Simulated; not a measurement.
# Na6Se8Sb2, PBE: a self-consistent calculation at fixed positions

Program: an electronic-structure code (development build), plane waves with its own PAW datasets. The cell is a known structure type with other elements put in, then strained and with its atoms displaced. It was generated, and needn't be a real material.

## Input

Lengths are in Å, energies in eV and positions fractional. Keys for the starting density, mixing and convergence are left out.

```yaml
crystal:
  lattice:
    - [7.41316, -0.087671, 0.04964]
    - [-0.087671, 7.336271, 0.003468]
    - [0.050501, 0.003529, 7.487502]
  atoms:
    - { symbol: Na, position: [0.011154, 0.49529, 0.075764] }
    - { symbol: Na, position: [0.50913, 0.035279, 0.93839] }
    - { symbol: Na, position: [0.503295, 0.005665, 0.436327] }
    - { symbol: Na, position: [0.012717, 0.492706, 0.551807] }
    - { symbol: Na, position: [0.988781, 0.01377, 0.49529] }
    - { symbol: Na, position: [0.508516, 0.473905, 0.006988] }
    - { symbol: Se, position: [0.205001, 0.180529, 0.15652] }
    - { symbol: Se, position: [0.17225, 0.788886, 0.826107] }
    - { symbol: Se, position: [0.785107, 0.832714, 0.187339] }
    - { symbol: Se, position: [0.829399, 0.201994, 0.820436] }
    - { symbol: Se, position: [0.683037, 0.31107, 0.321145] }
    - { symbol: Se, position: [0.690894, 0.700714, 0.646136] }
    - { symbol: Se, position: [0.304274, 0.694805, 0.337911] }
    - { symbol: Se, position: [0.340421, 0.293653, 0.666638] }
    - { symbol: Sb, position: [0.012173, 0.018968, 0.989963] }
    - { symbol: Sb, position: [0.508987, 0.505598, 0.511769] }
kpoints:
  mp_grid: { grid: [3, 3, 3], shift: [0.0, 0.0, 0.5] }
magnetization:
  spin_polarized: false
scf:
  occupations: { method: fermi_dirac }
  lower_state_search: "off"
hamiltonian:
  pseudopotentials: { kind: paw }
  xc: pbe
basis:
  ecutwfc: 420
```

## Result

- Free energy: -65648.8599 eV per cell, -4103.0537 eV per atom (its zero depends on the PAW datasets)
- Energy extrapolated to zero smearing: -65648.8599 eV per cell
- Valence electrons: 212
- k-points at the start of the run: 14
- Spin: not polarised

Electrons near each atom are the smooth valence density's integral over a sphere (radii in Å: Na 1.40, Se 1.40, Sb 1.40). The spheres may overlap, only waves up to 11 Å⁻¹ are summed, and the values aren't ionic charges.

| Atom | Electrons |
|---|---|
| Na 1 | 8.23 |
| Na 2 | 8.26 |
| Na 3 | 8.32 |
| Na 4 | 8.22 |
| Na 5 | 8.18 |
| Na 6 | 8.17 |
| Se 7 | 15.27 |
| Se 8 | 15.07 |
| Se 9 | 14.98 |
| Se 10 | 15.19 |
| Se 11 | 15.14 |
| Se 12 | 15.29 |
| Se 13 | 15.07 |
| Se 14 | 15.21 |
| Sb 15 | 13.52 |
| Sb 16 | 13.65 |

Long-wave Fourier components of the smooth valence density, as the integral over the cell of the density times exp(-iG·r), in electrons:

| h k l | d, Å | Re | Im |
|---|---|---|---|
| 0 0 1 | 7.487 | -4.01 | -0.98 |
| 1 0 0 | 7.411 | -3.03 | 1.25 |
| 0 1 0 | 7.335 | 2.32 | -6.12 |
| 1 0 1 | 5.303 | 30.5 | -1.19 |
| 1 -1 0 | 5.276 | 22.2 | -1.58 |
| 0 1 1 | 5.242 | 29.2 | -9.71 |
| 0 1 -1 | 5.236 | 25.5 | -6.55 |
| 1 0 -1 | 5.232 | 27.6 | -8.00 |
| 1 1 0 | 5.152 | 22.5 | 3.63 |
| 1 -1 1 | 4.331 | 1.88 | -0.82 |
| 1 -1 -1 | 4.295 | -3.78 | -2.79 |
| 1 1 1 | 4.265 | -0.59 | 3.73 |
| 1 1 -1 | 4.224 | 1.76 | -3.40 |
| 0 0 2 | 3.744 | 3.51 | -2.89 |

This state isn't known to be the ground state.
